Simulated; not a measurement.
# Ag8Te3Se, r2SCAN: a self-consistent calculation at fixed positions

Program: an electronic-structure code (development build), plane waves with its own PAW datasets. The cell is a crystal's, with a point defect. It was generated, and needn't be a real material.

## Input

Lengths are in Å, energies in eV and positions fractional. Keys for the starting density, mixing and convergence are left out.

```yaml
crystal:
  lattice:
    - [3.022182, 0.078745, 7.448227]
    - [-0.010962, 4.42425, 0.051975]
    - [-8.195844, 0.02003, 0.126246]
  atoms:
    - { symbol: Ag, position: [0.39643, 0.168449, 0.348609] }
    - { symbol: Ag, position: [0.132089, 0.602358, 0.107491] }
    - { symbol: Ag, position: [0.623833, 0.87759, 0.621099] }
    - { symbol: Ag, position: [0.872404, 0.396954, 0.841672] }
    - { symbol: Ag, position: [0.003386, 0.926522, 0.678042] }
    - { symbol: Ag, position: [0.487097, 0.318774, 0.846285] }
    - { symbol: Ag, position: [0.003636, 0.154637, 0.326819] }
    - { symbol: Ag, position: [0.532285, 0.67195, 0.184142] }
    - { symbol: Te, position: [0.239433, 0.122321, 0.976576] }
    - { symbol: Te, position: [0.287275, 0.694853, 0.511779] }
    - { symbol: Se, position: [0.760527, 0.867486, 0.057862] }
    - { symbol: Te, position: [0.761662, 0.331948, 0.466161] }
kpoints:
  mp_grid: { grid: [3, 4, 3], shift: [0.5, 0.5, 0.5] }
magnetization:
  spin_polarized: false
scf:
  occupations: { method: gaussian, width: 0.0662 }
  lower_state_search: "off"
hamiltonian:
  pseudopotentials: { kind: paw }
  xc: r2scan
basis:
  ecutwfc: 500
```

## Result

- Free energy: -87294.0781 eV per cell, -7274.5065 eV per atom (its zero depends on the PAW datasets)
- Energy extrapolated to zero smearing: -87294.0781 eV per cell
- Valence electrons: 216
- k-points at the start of the run: 18
- Spin: not polarised

Electrons near each atom are the smooth valence density's integral over a sphere (radii in Å: Ag 1.40, Te 1.40, Se 1.40). The spheres may overlap, only waves up to 11 Å⁻¹ are summed, and the values aren't ionic charges.

| Atom | Electrons |
|---|---|
| Ag 1 | 18.14 |
| Ag 2 | 18.12 |
| Ag 3 | 18.10 |
| Ag 4 | 18.03 |
| Ag 5 | 18.07 |
| Ag 6 | 17.91 |
| Ag 7 | 18.00 |
| Ag 8 | 18.03 |
| Te 9 | 14.24 |
| Te 10 | 14.14 |
| Se 11 | 14.93 |
| Te 12 | 14.21 |

Long-wave Fourier components of the smooth valence density, as its integral over the cell times exp(-iG·r), in electrons:

| h k l | d, Å | Re | Im |
|---|---|---|---|
| 0 0 1 | 7.641 | 1.26 | -5.01 |
| 1 0 0 | 7.492 | -2.37 | 3.52 |
| 1 0 -1 | 6.696 | 24.2 | -11.6 |
| 1 0 1 | 4.585 | -14.1 | 1.54 |
| 0 1 0 | 4.423 | 10.3 | -6.94 |
| 1 0 -2 | 4.048 | -9.04 | -3.60 |
| 2 0 -1 | 3.981 | 1.44 | -9.77 |
| 0 1 1 | 3.850 | -14.7 | 6.12 |
| 1 1 0 | 3.848 | 3.74 | -4.96 |
| 0 0 2 | 3.821 | 2.38 | -0.25 |
| 0 1 -1 | 3.807 | -21.2 | -1.40 |
| 1 -1 0 | 3.771 | 9.30 | 5.79 |
| 2 0 0 | 3.746 | 14.5 | 1.74 |
| 1 1 -1 | 3.707 | -12.3 | 3.56 |

This state isn't known to be the ground state.
